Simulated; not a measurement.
# C6Sc2Al6, revPBE: a self-consistent calculation at fixed positions

Program: an electronic-structure code (development build), plane waves with its own PAW datasets. The cell is a known structure type with other elements put in, at an estimated volume, with no exact symmetry. It was generated, and needn't be a real material.

## Input

Lengths are in Å, energies in eV and positions fractional. Keys for the starting density, mixing and convergence are left out.

```yaml
crystal:
  lattice:
    - [3.37435081, -0.04112151, 0.00339645]
    - [-1.72278767, 2.90266665, 0.01230865]
    - [0.01698127, 0.08087083, 16.91641802]
  atoms:
    - { symbol: C, position: [0.345135, 0.738162, 0.257017] }
    - { symbol: C, position: [0.613469, 0.293112, 0.751861] }
    - { symbol: C, position: [0.321165, 0.771581, 0.582486] }
    - { symbol: C, position: [0.660291, 0.411789, 0.085137] }
    - { symbol: C, position: [0.330962, 0.703314, 0.918014] }
    - { symbol: C, position: [0.721429, 0.389717, 0.425055] }
    - { symbol: Sc, position: [0.031946, 0.038687, 0.010798] }
    - { symbol: Sc, position: [0.975076, 0.930084, 0.514186] }
    - { symbol: Al, position: [0.412394, 0.663857, 0.134201] }
    - { symbol: Al, position: [0.646039, 0.375871, 0.631737] }
    - { symbol: Al, position: [0.310189, 0.60296, 0.365108] }
    - { symbol: Al, position: [0.680421, 0.468779, 0.866583] }
    - { symbol: Al, position: [0.335453, 0.713407, 0.746566] }
    - { symbol: Al, position: [0.70112, 0.255589, 0.233137] }
kpoints:
  mp_grid: { grid: [6, 6, 1], shift: [0.0, 0.0, 0.0] }
magnetization:
  spin_polarized: false
scf:
  occupations: { method: fermi_dirac }
  lower_state_search: "off"
hamiltonian:
  pseudopotentials: { kind: paw }
  xc: revpbe
basis:
  ecutwfc: 420
```

## Result

- Free energy: -9022.9266 eV per cell, -644.4948 eV per atom (its zero depends on the PAW datasets)
- Energy extrapolated to zero smearing: -9022.9040 eV per cell
- Valence electrons: 64
- k-points at the start of the run: 20
- Spin: not polarised

Electrons near each atom are the smooth valence density's integral over a sphere (radii in Å: C 1.06, Sc 1.40, Al 1.40). The spheres may overlap, only waves up to 11 Å⁻¹ are summed, and the values aren't ionic charges.

| Atom | Electrons |
|---|---|
| C 1 | 4.27 |
| C 2 | 4.20 |
| C 3 | 4.02 |
| C 4 | 3.99 |
| C 5 | 3.78 |
| C 6 | 3.75 |
| Sc 7 | 9.86 |
| Sc 8 | 10.22 |
| Al 9 | 3.20 |
| Al 10 | 2.89 |
| Al 11 | 2.71 |
| Al 12 | 2.75 |
| Al 13 | 3.19 |
| Al 14 | 3.47 |

Long-wave Fourier components of the smooth valence density, as its integral over the cell times exp(-iG·r), in electrons:

| h k l | d, Å | Re | Im |
|---|---|---|---|
| 0 0 1 | 16.916 | -0.01 | 0.29 |
| 0 0 2 | 8.458 | 14.5 | -3.54 |
| 0 0 3 | 5.639 | -0.69 | 0.62 |
| 0 0 4 | 4.229 | 13.4 | -4.67 |
| 0 0 5 | 3.383 | -0.40 | 0.63 |
| 1 -1 0 | 2.943 | 3.16 | -4.18 |
| 1 -1 -1 | 2.901 | 0.80 | 2.87 |
| 1 -1 1 | 2.898 | 3.50 | 2.29 |
| 0 1 0 | 2.881 | 5.16 | 3.43 |
| 1 0 0 | 2.881 | 3.61 | -0.45 |
| 0 1 1 | 2.845 | 0.23 | -2.76 |
| 1 0 1 | 2.843 | -0.81 | -2.74 |
| 1 0 -1 | 2.837 | -1.17 | -1.57 |
| 0 1 -1 | 2.836 | -1.52 | -4.96 |

This state isn't known to be the ground state.
